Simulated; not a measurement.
# N4H8MnCl2Ir2LiO6Se3, r2SCAN: a self-consistent calculation at fixed positions

Program: an electronic-structure code (development build), plane waves with its own PAW datasets. The cell is a stack of two films. It was generated, and needn't be a real material.

## Input

Lengths are in Å, energies in eV and positions fractional. Keys for the starting density, mixing and convergence are left out.

```yaml
crystal:
  lattice:
    - [5.729221, -0.004836, 0.057347]
    - [0.833597, 6.369476, 0.022867]
    - [0.088311, 0.020258, 8.999434]
  atoms:
    - { symbol: "N", position: [0.195664, 0.345895, 0.220317], spin: 0.0 }
    - { symbol: "N", position: [0.080112, 0.231334, 0.106627], spin: 0.0 }
    - { symbol: "N", position: [0.67224, 0.65028, 0.117517], spin: 0.0 }
    - { symbol: "N", position: [0.781653, 0.771951, 0.212416], spin: 0.0 }
    - { symbol: H, position: [0.251118, 0.476516, 0.144893], spin: 0.0 }
    - { symbol: H, position: [0.938889, 0.171425, 0.166461], spin: 0.0 }
    - { symbol: H, position: [0.606769, 0.518752, 0.178961], spin: 0.0 }
    - { symbol: H, position: [0.906248, 0.823953, 0.150714], spin: 0.0 }
    - { symbol: Mn, position: [0.004587, 0.559427, 0.393532], spin: 4.5 }
    - { symbol: Cl, position: [0.275479, 0.84942, 0.402131], spin: 0.0 }
    - { symbol: Cl, position: [0.703056, 0.276445, 0.404128], spin: 0.0 }
    - { symbol: H, position: [0.328544, 0.249397, 0.262655], spin: 0.0 }
    - { symbol: H, position: [0.172629, 0.105192, 0.070204], spin: 0.0 }
    - { symbol: H, position: [0.522735, 0.748823, 0.061014], spin: 0.0 }
    - { symbol: H, position: [0.679443, 0.891039, 0.256021], spin: 0.0 }
    - { symbol: Ir, position: [0.380425, 0.752785, 0.94156], spin: -1.0 }
    - { symbol: Ir, position: [0.390157, 0.639941, 0.59368], spin: 1.0 }
    - { symbol: Li, position: [0.864213, 0.695902, 0.753136], spin: 0.0 }
    - { symbol: O, position: [0.059982, 0.560944, 0.969856], spin: 0.0 }
    - { symbol: O, position: [0.689377, 0.829417, 0.566272], spin: 0.0 }
    - { symbol: O, position: [0.071425, 0.488762, 0.616398], spin: 0.0 }
    - { symbol: O, position: [0.180304, 0.840107, 0.720185], spin: 0.0 }
    - { symbol: O, position: [0.668348, 0.896344, 0.909079], spin: 0.0 }
    - { symbol: O, position: [0.590193, 0.530878, 0.801798], spin: 0.0 }
    - { symbol: Se, position: [0.146007, 0.171758, 0.67964], spin: 0.0 }
    - { symbol: Se, position: [0.619176, 0.22423, 0.851621], spin: 0.0 }
    - { symbol: Se, position: [0.65567, 0.094456, 0.495165], spin: 0.0 }
kpoints:
  mp_grid: { grid: [3, 3, 2], shift: [0.0, 0.0, 0.0] }
magnetization:
  spin_polarized: true
scf:
  occupations: { method: fermi_dirac }
hamiltonian:
  pseudopotentials: { kind: paw }
  xc: r2scan
basis:
  ecutwfc: 500
```

## Result

- Free energy: -51655.1924 eV per cell, -1913.1553 eV per atom (its zero depends on the PAW datasets)
- Energy extrapolated to zero smearing: -51655.0847 eV per cell
- Valence electrons: 178
- k-points at the start of the run: 10
- Spin: collinear
- Total spin moment of the cell: about 2.0 μB

Electrons near each atom are the smooth valence density's integral over a sphere (radii in Å: N 1.02, H 0.66, Mn 1.40, Cl 1.28, Ir 1.40, Li 1.40, O 0.95, Se 1.40). The spheres may overlap, only waves up to 11 Å⁻¹ are summed, and the values aren't ionic charges. The spin moments are the program's own, from other spheres that don't overlap.

| Atom | Electrons | Spin moment, μB |
|---|---|---|
| N 1 | 5.37 | 0.01 |
| N 2 | 5.39 | -0.02 |
| N 3 | 5.41 | -0.02 |
| N 4 | 5.68 | 0.00 |
| H 5 | 0.75 | 0.00 |
| H 6 | 0.89 | 0.00 |
| H 7 | 0.83 | 0.00 |
| H 8 | 1.02 | 0.00 |
| Mn 9 | 13.91 | 4.00 |
| Cl 10 | 6.37 | 0.01 |
| Cl 11 | 8.96 | -0.05 |
| H 12 | 1.01 | 0.00 |
| H 13 | 1.07 | 0.00 |
| H 14 | 1.19 | 0.00 |
| H 15 | 1.04 | 0.00 |
| Ir 16 | 16.08 | -0.21 |
| Ir 17 | 15.92 | -0.04 |
| Li 18 | 3.21 | 0.00 |
| O 19 | 5.31 | -0.84 |
| O 20 | 5.65 | -0.20 |
| O 21 | 5.60 | -0.01 |
| O 22 | 5.58 | -0.04 |
| O 23 | 5.57 | -0.09 |
| O 24 | 5.59 | -0.06 |
| Se 25 | 14.71 | 0.01 |
| Se 26 | 14.74 | 0.14 |
| Se 27 | 17.22 | -0.06 |

Long-wave Fourier components of the smooth valence density, as its integral over the cell times exp(-iG·r), in electrons:

| h k l | d, Å | Re | Im |
|---|---|---|---|
| 0 0 1 | 8.998 | -17.9 | 27.3 |
| 0 1 0 | 6.370 | -8.96 | 13.6 |
| 1 0 0 | 5.681 | -11.8 | -2.33 |
| 0 1 1 | 5.210 | 0.19 | 13.5 |
| 0 1 -1 | 5.188 | -3.24 | -1.53 |
| 1 0 1 | 4.845 | 0.18 | -17.5 |
| 1 0 -1 | 4.763 | -18.4 | 17.6 |
| 1 1 0 | 4.540 | -3.49 | 1.00 |
| 0 0 2 | 4.499 | 14.3 | 5.16 |
| 1 1 1 | 4.084 | 8.87 | 7.37 |
| 1 1 -1 | 4.024 | -2.85 | -34.1 |
| 1 -1 0 | 3.992 | -24.3 | 22.6 |
| 0 1 2 | 3.683 | 4.48 | 14.9 |
| 0 1 -2 | 3.667 | 2.32 | 14.7 |

This state isn't known to be the ground state.
